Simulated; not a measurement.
# La2Fe2As2O2, r2SCAN: a self-consistent calculation at fixed positions

Program: an electronic-structure code (development build), plane waves with its own PAW datasets. The cell is strained, with displaced atoms. It was generated, and needn't be a real material.

## Input

Lengths are in Å, energies in eV and positions fractional. Keys for the starting density, mixing and convergence are left out.

```yaml
crystal:
  lattice:
    - [4.025916, -0.011287, -0.011052]
    - [-0.011287, 4.043731, 0.024119]
    - [-0.02394, 0.052245, 8.755725]
  atoms:
    - { symbol: La, position: [0.262095, 0.240982, 0.134949] }
    - { symbol: La, position: [0.753636, 0.763795, 0.854383] }
    - { symbol: Fe, position: [0.741125, 0.246617, 0.50127], spin: 4.0 }
    - { symbol: Fe, position: [0.247928, 0.75246, 0.503662], spin: -4.0 }
    - { symbol: As, position: [0.25943, 0.244218, 0.649061] }
    - { symbol: As, position: [0.742739, 0.737714, 0.34939] }
    - { symbol: O, position: [0.768524, 0.251478, 0.998429] }
    - { symbol: O, position: [0.260074, 0.751717, 0.996061] }
kpoints:
  mp_grid: { grid: [5, 5, 2], shift: [0.5, 0.5, 0.5] }
magnetization:
  spin_polarized: true
scf:
  occupations: { method: fermi_dirac, width: 0.0166 }
hamiltonian:
  pseudopotentials: { kind: paw }
  xc: r2scan
basis:
  ecutwfc: 500
```

## Result

- Free energy: -32377.7849 eV per cell, -4047.2231 eV per atom (its zero depends on the PAW datasets)
- Energy extrapolated to zero smearing: -32377.7838 eV per cell
- Valence electrons: 96
- k-points at the start of the run: 25
- Spin: collinear
- Total spin moment of the cell: about -0.4 μB

Electrons near each atom are the smooth valence density's integral over a sphere (radii in Å: La 1.40, Fe 1.40, As 1.40, O 0.95). The spheres may overlap, only waves up to 11 Å⁻¹ are summed, and the values aren't ionic charges. The spin moments are the program's own, from other spheres that don't overlap.

| Atom | Electrons | Spin moment, μB |
|---|---|---|
| La 1 | 8.29 | 0.00 |
| La 2 | 8.27 | 0.00 |
| Fe 3 | 15.73 | 2.47 |
| Fe 4 | 15.67 | -2.75 |
| As 5 | 14.46 | -0.03 |
| As 6 | 14.39 | -0.03 |
| O 7 | 5.76 | -0.01 |
| O 8 | 5.76 | 0.00 |

Long-wave Fourier components of the smooth valence density, as its integral over the cell times exp(-iG·r), in electrons:

| h k l | d, Å | Re | Im |
|---|---|---|---|
| 0 0 1 | 8.755 | -23.4 | 1.00 |
| 0 0 2 | 4.378 | 27.6 | -0.71 |
| 0 1 0 | 4.043 | 0.88 | -0.09 |
| 1 0 0 | 4.026 | -1.85 | 0.03 |
| 0 1 1 | 3.688 | 10.1 | 1.06 |
| 1 0 -1 | 3.665 | -9.05 | -0.52 |
| 0 1 -1 | 3.654 | -9.54 | -1.34 |
| 1 0 1 | 3.650 | 11.7 | 0.06 |
| 0 1 2 | 2.988 | -26.3 | -1.71 |
| 1 0 -2 | 2.971 | 27.1 | -1.26 |
| 1 0 2 | 2.955 | -26.8 | -0.20 |
| 0 1 -2 | 2.953 | 26.9 | 0.27 |
| 0 0 3 | 2.918 | -1.27 | 1.11 |
| 1 -1 0 | 2.861 | -4.15 | -1.50 |

This state isn't known to be the ground state.
